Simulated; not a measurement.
# Mn3O8Cd2, PBE: a self-consistent calculation at fixed positions

Program: an electronic-structure code (development build), plane waves with its own PAW datasets. The cell is a slab in vacuum. It was generated, and needn't be a real material.

## Input

Lengths are in Å, energies in eV and positions fractional. Keys for the starting density, mixing and convergence are left out.

```yaml
crystal:
  lattice:
    - [4.835038, 0.0, 0.0]
    - [1.599827, -5.962107, 0.0]
    - [0.0, 0.0, 12.619476]
  atoms:
    - { symbol: Mn, position: [0.087707, 0.758119, 0.18153] }
    - { symbol: Mn, position: [0.14283, 0.541245, 0.373836] }
    - { symbol: O, position: [0.130954, 0.021808, 0.111796] }
    - { symbol: O, position: [0.902579, 0.779758, 0.048466] }
    - { symbol: Mn, position: [0.537787, 0.900238, 0.079074] }
    - { symbol: O, position: [0.683236, 0.927705, 0.22218] }
    - { symbol: O, position: [0.453554, 0.650971, 0.139359] }
    - { symbol: O, position: [0.526117, 0.407241, 0.35128] }
    - { symbol: O, position: [0.608968, 0.157194, 0.011845] }
    - { symbol: Cd, position: [0.496266, 0.989056, 0.378432] }
    - { symbol: Cd, position: [0.734483, 0.325683, 0.197842] }
    - { symbol: O, position: [0.203577, 0.822182, 0.328702] }
    - { symbol: O, position: [0.042945, 0.4963, 0.23158] }
kpoints:
  mp_grid: { grid: [4, 3, 1], shift: [0.0, 0.5, 0.0] }
magnetization:
  spin_polarized: false
scf:
  occupations: { method: fermi_dirac }
  lower_state_search: "off"
hamiltonian:
  pseudopotentials: { kind: paw }
  xc: pbe
basis:
  ecutwfc: 420
```

## Result

- Free energy: -32732.7686 eV per cell, -2517.9053 eV per atom (its zero depends on the PAW datasets)
- Energy extrapolated to zero smearing: -32732.4900 eV per cell
- Valence electrons: 133
- k-points at the start of the run: 7
- Spin: not polarised

Electrons near each atom are the smooth valence density's integral over a sphere (radii in Å: Mn 1.40, O 0.95, Cd 1.40). The spheres may overlap, only waves up to 11 Å⁻¹ are summed, and the values aren't ionic charges.

| Atom | Electrons |
|---|---|
| Mn 1 | 16.03 |
| Mn 2 | 14.87 |
| O 3 | 5.54 |
| O 4 | 5.58 |
| Mn 5 | 15.66 |
| O 6 | 5.60 |
| O 7 | 5.67 |
| O 8 | 5.53 |
| O 9 | 5.37 |
| Cd 10 | 18.69 |
| Cd 11 | 18.68 |
| O 12 | 5.61 |
| O 13 | 5.69 |

Long-wave Fourier components of the smooth valence density, as its integral over the cell times exp(-iG·r), in electrons:

| h k l | d, Å | Re | Im |
|---|---|---|---|
| 0 0 1 | 12.620 | 16.3 | -94.6 |
| 0 0 2 | 6.310 | -20.6 | -9.16 |
| 0 1 0 | 5.962 | 11.7 | 18.7 |
| 0 1 1 | 5.391 | 23.8 | 6.01 |
| 0 1 -1 | 5.391 | -1.31 | 7.08 |
| 1 0 0 | 4.670 | -13.9 | 2.99 |
| 1 0 1 | 4.380 | 2.88 | 20.8 |
| 1 0 -1 | 4.380 | 1.23 | 12.7 |
| 0 1 2 | 4.333 | 24.9 | -3.33 |
| 0 1 -2 | 4.333 | 9.83 | 8.07 |
| 1 1 0 | 4.250 | -3.71 | 17.5 |
| 0 0 3 | 4.207 | 2.24 | -24.2 |
| 1 1 1 | 4.027 | 19.4 | -8.39 |
| 1 1 -1 | 4.027 | -0.81 | 0.31 |

This state isn't known to be the ground state.
